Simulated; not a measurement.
# Rh4Fe5Ti, revPBE: a self-consistent calculation at fixed positions

Program: an electronic-structure code (development build), plane waves with its own PAW datasets. The cell is a stack of two films. It was generated, and needn't be a real material.

## Input

Lengths are in Å, energies in eV and positions fractional. Keys for the starting density, mixing and convergence are left out.

```yaml
crystal:
  lattice:
    - [3.989925, -0.021631, -0.005701]
    - [0.015343, -2.889507, -0.001727]
    - [-0.018175, 0.007763, 12.857418]
  atoms:
    - { symbol: Rh, position: [0.376123, 0.959042, 0.102468], spin: 1.0 }
    - { symbol: Rh, position: [0.812308, 0.001883, 0.293009], spin: 1.0 }
    - { symbol: Rh, position: [0.292372, 0.995381, 0.474355], spin: 1.0 }
    - { symbol: Rh, position: [0.819523, 0.029562, 0.669033], spin: 1.0 }
    - { symbol: Fe, position: [0.834603, 0.454044, 0.103099], spin: 4.0 }
    - { symbol: Fe, position: [0.325787, 0.506758, 0.274803], spin: 4.0 }
    - { symbol: Fe, position: [0.825332, 0.486128, 0.481238], spin: 4.0 }
    - { symbol: Fe, position: [0.297538, 0.609422, 0.647585], spin: 4.0 }
    - { symbol: Fe, position: [0.49748, 0.270525, 0.848734], spin: 4.0 }
    - { symbol: Ti, position: [0.993472, 0.799957, 0.95143], spin: 1.0 }
kpoints:
  mp_grid: { grid: [5, 6, 2], shift: [0.5, 0.0, 0.5] }
magnetization:
  spin_polarized: true
scf:
  occupations: { method: methfessel_paxton, width: 0.1767 }
hamiltonian:
  pseudopotentials: { kind: paw }
  xc: revpbe
basis:
  ecutwfc: 420
```

## Result

- Free energy: -50552.4919 eV per cell, -5055.2492 eV per atom (its zero depends on the PAW datasets)
- Energy extrapolated to zero smearing: -50552.4950 eV per cell
- Valence electrons: 160
- k-points at the start of the run: 30
- Spin: collinear
- Total spin moment of the cell: about 16.3 μB

Electrons near each atom are the smooth valence density's integral over a sphere (radii in Å: Rh 1.40, Fe 1.40, Ti 1.40). The spheres may overlap, only waves up to 11 Å⁻¹ are summed, and the values aren't ionic charges. The spin moments are the program's own, from other spheres that don't overlap.

| Atom | Electrons | Spin moment, μB |
|---|---|---|
| Rh 1 | 16.51 | 0.58 |
| Rh 2 | 16.36 | 0.84 |
| Rh 3 | 16.43 | 0.87 |
| Rh 4 | 16.33 | 0.74 |
| Fe 5 | 16.05 | 2.37 |
| Fe 6 | 15.71 | 3.03 |
| Fe 7 | 15.73 | 3.03 |
| Fe 8 | 15.78 | 2.90 |
| Fe 9 | 15.21 | 2.77 |
| Ti 10 | 11.02 | -0.73 |

Long-wave Fourier components of the smooth valence density, as its integral over the cell times exp(-iG·r), in electrons:

| h k l | d, Å | Re | Im |
|---|---|---|---|
| 0 0 1 | 12.857 | -10.3 | -12.1 |
| 0 0 2 | 6.429 | 1.71 | -15.3 |
| 0 0 3 | 4.286 | 0.48 | 0.45 |
| 1 0 0 | 3.990 | -3.65 | 1.12 |
| 1 0 -1 | 3.814 | -5.11 | 6.78 |
| 1 0 1 | 3.807 | -3.92 | -0.60 |
| 1 0 -2 | 3.394 | 13.2 | 3.95 |
| 1 0 2 | 3.386 | 10.9 | -5.53 |
| 0 0 4 | 3.214 | -6.78 | -0.62 |
| 1 0 -3 | 2.924 | 8.03 | 0.69 |
| 1 0 3 | 2.916 | 22.3 | 1.29 |
| 0 1 0 | 2.889 | 0.21 | 0.02 |
| 0 1 -1 | 2.820 | -2.20 | -5.74 |
| 0 1 1 | 2.818 | 3.56 | -0.51 |

This state isn't known to be the ground state.
